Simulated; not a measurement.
# Mn2Co4S8, LDA: a self-consistent calculation at fixed positions

Program: an electronic-structure code (development build), plane waves with its own PAW datasets. The cell is a known structure type with other elements put in, at an estimated volume. It was generated, and needn't be a real material.

## Input

Lengths are in Å, energies in eV and positions fractional. Keys for the starting density, mixing and convergence are left out.

```yaml
crystal:
  lattice:
    - [0.0, 5.05005224, 5.05005224]
    - [5.05005224, 0.0, 5.05005224]
    - [5.05005224, 5.05005224, 0.0]
  atoms:
    - { symbol: Mn, position: [0.0, 0.0, 0.0] }
    - { symbol: Mn, position: [0.25, 0.25, 0.25] }
    - { symbol: Co, position: [0.625, 0.625, 0.625] }
    - { symbol: Co, position: [0.125, 0.625, 0.625] }
    - { symbol: Co, position: [0.625, 0.625, 0.125] }
    - { symbol: Co, position: [0.625, 0.125, 0.625] }
    - { symbol: S, position: [0.3863, 0.3863, 0.3863] }
    - { symbol: S, position: [0.4089, 0.8637, 0.8637] }
    - { symbol: S, position: [0.3863, 0.3863, 0.8411] }
    - { symbol: S, position: [0.8637, 0.4089, 0.8637] }
    - { symbol: S, position: [0.8411, 0.3863, 0.3863] }
    - { symbol: S, position: [0.8637, 0.8637, 0.8637] }
    - { symbol: S, position: [0.3863, 0.8411, 0.3863] }
    - { symbol: S, position: [0.8637, 0.8637, 0.4089] }
kpoints:
  mp_grid: { grid: [3, 3, 3], shift: [0.0, 0.0, 0.0] }
magnetization:
  spin_polarized: false
scf:
  occupations: { method: fermi_dirac }
  lower_state_search: "off"
hamiltonian:
  pseudopotentials: { kind: paw }
  xc: lda
basis:
  ecutwfc: 420
```

## Result

- Free energy: -34890.8657 eV per cell, -2492.2047 eV per atom (its zero depends on the PAW datasets)
- Energy extrapolated to zero smearing: -34890.5619 eV per cell
- Valence electrons: 146
- k-points at the start of the run: 4
- Spin: not polarised

Electrons near each atom are the smooth valence density's integral over a sphere (radii in Å: Mn 1.40, Co 1.39, S 1.32). The spheres may overlap, only waves up to 11 Å⁻¹ are summed, and the values aren't ionic charges.

| Atom | Electrons |
|---|---|
| Mn 1 | 14.30 |
| Mn 2 | 14.30 |
| Co 3 | 16.63 |
| Co 4 | 16.63 |
| Co 5 | 16.63 |
| Co 6 | 16.63 |
| S 7 | 5.23 |
| S 8 | 5.23 |
| S 9 | 5.23 |
| S 10 | 5.23 |
| S 11 | 5.23 |
| S 12 | 5.23 |
| S 13 | 5.23 |
| S 14 | 5.23 |

Long-wave Fourier components of the smooth valence density, as its integral over the cell times exp(-iG·r), in electrons:

| h k l | d, Å | Re | Im |
|---|---|---|---|
| 0 0 1 | 5.831 | -11.4 | 11.4 |
| 0 1 0 | 5.831 | -11.4 | 11.4 |
| 1 0 0 | 5.831 | -11.4 | 11.4 |
| 1 1 1 | 5.831 | -11.4 | -11.4 |
| 0 1 -1 | 3.571 | 23.1 | 0.00 |
| 1 0 -1 | 3.571 | 23.1 | 0.00 |
| 1 1 2 | 3.571 | 23.1 | 0.00 |
| 1 2 1 | 3.571 | 23.1 | 0.00 |
| 1 -1 0 | 3.571 | 23.1 | 0.00 |
| 2 1 1 | 3.571 | 23.1 | 0.00 |
| 0 1 2 | 3.045 | 27.8 | 27.8 |
| 0 2 1 | 3.045 | 27.8 | 27.8 |
| 1 0 2 | 3.045 | 27.8 | 27.8 |
| 1 1 -1 | 3.045 | 27.8 | -27.8 |

This state isn't known to be the ground state.
